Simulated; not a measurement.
# Te2Br2Bi2Rh5ZnSe, r2SCAN: a self-consistent calculation at fixed positions

Program: an electronic-structure code (development build), plane waves with its own PAW datasets. The cell is a stack of two films. It was generated, and needn't be a real material.

## Input

Lengths are in Å, energies in eV and positions fractional. Keys for the starting density, mixing and convergence are left out.

```yaml
crystal:
  lattice:
    - [7.334112, -0.047584, -0.002549]
    - [-0.590591, 3.93899, -0.018097]
    - [-0.003993, -0.052953, 11.38181]
  atoms:
    - { symbol: Te, position: [0.863976, 0.519106, 0.128252] }
    - { symbol: Te, position: [0.081685, 0.134871, 0.449658] }
    - { symbol: Br, position: [0.182698, 0.157048, 0.158513] }
    - { symbol: Br, position: [0.388053, 0.764372, 0.456846] }
    - { symbol: Bi, position: [0.466821, 0.846361, 0.179828] }
    - { symbol: Bi, position: [0.686939, 0.442023, 0.478453] }
    - { symbol: Rh, position: [0.459213, 0.459335, 0.722833] }
    - { symbol: Rh, position: [0.481918, 0.95544, 0.876642] }
    - { symbol: Rh, position: [0.00821, 0.401241, 0.737034] }
    - { symbol: Rh, position: [0.030529, 0.951403, 0.878623] }
    - { symbol: Rh, position: [0.692229, 0.442249, 0.880804] }
    - { symbol: Zn, position: [0.687143, 0.953593, 0.723566] }
    - { symbol: Se, position: [0.271136, 0.476202, 0.891537] }
kpoints:
  mp_grid: { grid: [3, 5, 2], shift: [0.5, 0.5, 0.0] }
magnetization:
  spin_polarized: false
scf:
  occupations: { method: fermi_dirac }
  lower_state_search: "off"
hamiltonian:
  pseudopotentials: { kind: paw }
  xc: r2scan
basis:
  ecutwfc: 500
```

## Result

- Free energy: -85271.1456 eV per cell, -6559.3189 eV per atom (its zero depends on the PAW datasets)
- Energy extrapolated to zero smearing: -85270.9129 eV per cell
- Valence electrons: 189
- k-points at the start of the run: 16
- Spin: not polarised

Electrons near each atom are the smooth valence density's integral over a sphere (radii in Å: Te 1.40, Br 1.40, Bi 1.40, Rh 1.40, Zn 1.40, Se 1.40). The spheres may overlap, only waves up to 11 Å⁻¹ are summed, and the values aren't ionic charges.

| Atom | Electrons |
|---|---|
| Te 1 | 13.92 |
| Te 2 | 13.93 |
| Br 3 | 6.12 |
| Br 4 | 6.10 |
| Bi 5 | 12.64 |
| Bi 6 | 12.65 |
| Rh 7 | 16.35 |
| Rh 8 | 16.63 |
| Rh 9 | 16.05 |
| Rh 10 | 16.09 |
| Rh 11 | 16.31 |
| Zn 12 | 11.53 |
| Se 13 | 15.39 |

Long-wave Fourier components of the smooth valence density, as its integral over the cell times exp(-iG·r), in electrons:

| h k l | d, Å | Re | Im |
|---|---|---|---|
| 0 0 1 | 11.381 | 26.9 | 49.9 |
| 1 0 0 | 7.246 | -9.44 | 4.66 |
| 1 0 -1 | 6.118 | -0.31 | 4.96 |
| 1 0 1 | 6.107 | -7.11 | -11.1 |
| 0 0 2 | 5.691 | -17.0 | 33.5 |
| 1 0 -2 | 4.480 | -2.57 | -0.33 |
| 1 0 2 | 4.471 | 21.4 | -3.19 |
| 0 1 0 | 3.935 | -18.1 | -8.87 |
| 0 0 3 | 3.794 | -56.5 | -13.6 |
| 0 1 -1 | 3.730 | -12.0 | 23.2 |
| 0 1 1 | 3.708 | 8.18 | -0.81 |
| 1 -1 0 | 3.707 | 2.53 | 6.05 |
| 2 0 0 | 3.623 | 23.0 | -9.22 |
| 1 -1 1 | 3.533 | -25.2 | 2.24 |

This state isn't known to be the ground state.
